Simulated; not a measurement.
# Cs2F6Pb2, PBE: a self-consistent calculation at fixed positions

Program: an electronic-structure code (development build), plane waves with its own PAW datasets. The cell is strained, with displaced atoms. It was generated, and needn't be a real material.

## Input

Lengths are in Å, energies in eV and positions fractional. Keys for the starting density, mixing and convergence are left out.

```yaml
crystal:
  lattice:
    - [9.334461, -0.009818, 0.108283]
    - [-0.004909, 4.626907, 0.013546]
    - [0.054141, 0.013546, 4.637007]
  atoms:
    - { symbol: Cs, position: [0.241158, 0.506756, 0.455401] }
    - { symbol: Cs, position: [0.74106, 0.508922, 0.453726] }
    - { symbol: F, position: [0.247375, 0.976643, 0.000187] }
    - { symbol: F, position: [0.748529, 0.996725, 0.999668] }
    - { symbol: F, position: [0.005277, 0.529427, 0.999515] }
    - { symbol: F, position: [0.514176, 0.476945, 0.988254] }
    - { symbol: F, position: [0.001271, 0.021832, 0.522505] }
    - { symbol: F, position: [0.502474, 0.98386, 0.510487] }
    - { symbol: Pb, position: [0.006622, 0.027792, 0.989661] }
    - { symbol: Pb, position: [0.500047, 0.007784, 0.996537] }
kpoints:
  mp_grid: { grid: [2, 4, 4], shift: [0.0, 0.0, 0.5] }
magnetization:
  spin_polarized: false
scf:
  occupations: { method: fermi_dirac }
  lower_state_search: "off"
hamiltonian:
  pseudopotentials: { kind: paw }
  xc: pbe
basis:
  ecutwfc: 420
```

## Result

- Free energy: -40011.8465 eV per cell, -4001.1847 eV per atom (its zero depends on the PAW datasets)
- Energy extrapolated to zero smearing: -40011.8465 eV per cell
- Valence electrons: 88
- k-points at the start of the run: 16
- Spin: not polarised

Electrons near each atom are the smooth valence density's integral over a sphere (radii in Å: Cs 1.40, F 0.96, Pb 1.40). The spheres may overlap, only waves up to 11 Å⁻¹ are summed, and the values aren't ionic charges.

| Atom | Electrons |
|---|---|
| Cs 1 | 6.70 |
| Cs 2 | 6.70 |
| F 3 | 6.71 |
| F 4 | 6.69 |
| F 5 | 6.71 |
| F 6 | 6.71 |
| F 7 | 6.71 |
| F 8 | 6.70 |
| Pb 9 | 12.01 |
| Pb 10 | 12.00 |

Long-wave Fourier components of the smooth valence density, as the integral over the cell of the density times exp(-iG·r), in electrons:

| h k l | d, Å | Re | Im |
|---|---|---|---|
| 1 0 0 | 9.332 | 0.06 | -0.06 |
| 2 0 0 | 4.666 | 22.5 | -4.27 |
| 0 0 1 | 4.636 | 23.1 | -0.41 |
| 0 1 0 | 4.627 | 22.5 | -0.62 |
| 1 0 1 | 4.191 | 0.13 | 0.34 |
| 1 -1 0 | 4.149 | -0.87 | 0.06 |
| 1 1 0 | 4.142 | 0.65 | -1.32 |
| 1 0 -1 | 4.114 | 0.11 | -0.50 |
| 2 0 1 | 3.328 | 11.6 | 2.99 |
| 2 -1 0 | 3.289 | 12.0 | 4.06 |
| 0 1 1 | 3.285 | 12.0 | 2.65 |
| 2 1 0 | 3.282 | 11.7 | -2.10 |
| 0 1 -1 | 3.265 | 11.2 | -4.08 |
| 2 0 -1 | 3.251 | 11.3 | -5.54 |

This state isn't known to be the ground state.
